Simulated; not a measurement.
# ZnS, r2SCAN: a self-consistent calculation at fixed positions

Program: an electronic-structure code (development build), plane waves with its own PAW datasets. The cell is a known structure type with other elements put in, then strained and with its atoms displaced. It was generated, and needn't be a real material.

## Input

Lengths are in Å, energies in eV and positions fractional. Keys for the starting density, mixing and convergence are left out.

```yaml
crystal:
  lattice:
    - [0.005931, 2.6335, 2.647568]
    - [2.590446, 0.020914, 2.632585]
    - [2.589527, 2.617597, 0.021834]
  atoms:
    - { symbol: Zn, position: [0.977428, 0.991354, 0.968051] }
    - { symbol: S, position: [0.493738, 0.497977, 0.49585] }
kpoints:
  mp_grid: { grid: [6, 6, 6], shift: [0.0, 0.0, 0.5] }
magnetization:
  spin_polarized: false
scf:
  occupations: { method: fermi_dirac }
  lower_state_search: "off"
hamiltonian:
  pseudopotentials: { kind: paw }
  xc: r2scan
basis:
  ecutwfc: 500
```

## Result

- Free energy: -4232.7561 eV per cell, -2116.3780 eV per atom (its zero depends on the PAW datasets)
- Energy extrapolated to zero smearing: -4232.7549 eV per cell
- Valence electrons: 18
- k-points at the start of the run: 108
- Spin: not polarised

Electrons near each atom are the smooth valence density's integral over a sphere (radii in Å: Zn 1.40, S 1.32). The spheres may overlap, only waves up to 11 Å⁻¹ are summed, and the values aren't ionic charges.

| Atom | Electrons |
|---|---|
| Zn 1 | 11.02 |
| S 2 | 5.36 |

Long-wave Fourier components of the smooth valence density, as its integral over the cell times exp(-iG·r), in electrons:

| h k l | d, Å | Re | Im |
|---|---|---|---|
| 1 1 1 | 3.033 | 5.07 | 3.08 |
| 1 0 0 | 3.023 | 5.64 | 1.10 |
| 0 1 0 | 3.001 | 5.71 | 0.43 |
| 0 0 1 | 2.999 | 5.56 | 1.62 |
| 1 1 0 | 2.629 | 9.64 | 1.63 |
| 1 0 1 | 2.615 | 9.28 | 2.75 |
| 0 1 1 | 2.587 | 9.38 | 2.03 |
| 2 1 1 | 1.867 | 5.75 | 3.20 |
| 1 2 1 | 1.846 | 5.91 | 2.68 |
| 1 0 -1 | 1.841 | 6.49 | -0.35 |
| 0 1 -1 | 1.841 | 6.43 | -0.89 |
| 1 1 2 | 1.841 | 5.44 | 3.45 |
| 1 -1 0 | 1.837 | 6.45 | 0.54 |
| 2 2 1 | 1.590 | 4.31 | 2.95 |

This state isn't known to be the ground state.
